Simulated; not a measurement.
# SrPdSn3, a composed functional: a self-consistent calculation at fixed positions

Program: an electronic-structure code (development build), plane waves with its own PAW datasets. The cell is strained, with displaced atoms. It was generated, and needn't be a real material.

## Input

Lengths are in Å, energies in eV and positions fractional. Keys for the starting density, mixing and convergence are left out.

```yaml
crystal:
  lattice:
    - [-0.103768, 4.80049, 0.095244]
    - [4.861812, -0.103768, -0.050724]
    - [2.438482, 2.236713, -5.545894]
  atoms:
    - { symbol: Sr, position: [0.997478, 0.994764, 0.000985], spin: 0.0 }
    - { symbol: Pd, position: [0.641878, 0.629107, 0.722226], spin: 1.0 }
    - { symbol: Sn, position: [0.746781, 0.24628, 0.513617], spin: 0.0 }
    - { symbol: Sn, position: [0.242863, 0.740947, 0.508181], spin: 0.0 }
    - { symbol: Sn, position: [0.418788, 0.411319, 0.18011], spin: 0.0 }
kpoints:
  mp_grid: { grid: [2, 2, 2], shift: [0, 0, 0] }
magnetization:
  spin_polarized: true
scf:
  occupations: { method: fermi_dirac }
hamiltonian:
  pseudopotentials: { kind: paw }
  xc:
    exchange: pbe
    correlation: pbe
    exx: [{ coeff: 0.215, omega: 0.705 }, { coeff: 0.068 }]
basis:
  ecutwfc: 420
```

## Result

The hybrid ran on the mesh above. Its free energy and density were then corrected to a 4×4×3 mesh, by adding the change that a PBE run showed between the two meshes.

- Free energy: -28606.3082 eV per cell, -5721.2616 eV per atom (its zero depends on the PAW datasets)
- Valence electrons: 70
- k-points at the start of the run: 8
- Spin: collinear, with every site's spin moment under 0.01 μB

Electrons near each atom are the smooth valence density's integral over a sphere (radii in Å: Sr 1.40, Pd 1.40, Sn 1.40). The spheres may overlap, only waves up to 11 Å⁻¹ are summed, and the values aren't ionic charges.

| Atom | Electrons |
|---|---|
| Sr 1 | 7.99 |
| Pd 2 | 17.48 |
| Sn 3 | 12.28 |
| Sn 4 | 12.27 |
| Sn 5 | 12.33 |

Long-wave Fourier components of the smooth valence density, as its integral over the cell times exp(-iG·r), in electrons:

| h k l | d, Å | Re | Im |
|---|---|---|---|
| 0 0 1 | 5.564 | -13.5 | 6.53 |
| 0 1 1 | 4.485 | -10.4 | -5.89 |
| 1 0 0 | 4.467 | -11.7 | 6.36 |
| 0 1 0 | 4.420 | -12.9 | 5.22 |
| 1 0 1 | 4.342 | -12.3 | -4.78 |
| 1 -1 0 | 3.487 | 9.11 | -1.42 |
| 1 1 1 | 3.342 | 8.78 | 0.12 |
| 1 -1 -1 | 3.013 | 21.8 | -3.17 |
| 1 0 -1 | 2.991 | 15.4 | -2.37 |
| 0 1 2 | 2.977 | 15.2 | 3.01 |
| 0 1 -1 | 2.920 | 14.9 | -1.41 |
| 1 -1 1 | 2.899 | 22.0 | 2.70 |
| 1 1 0 | 2.883 | 22.3 | -2.98 |
| 1 0 2 | 2.880 | 16.2 | 1.84 |

This state isn't known to be the ground state.
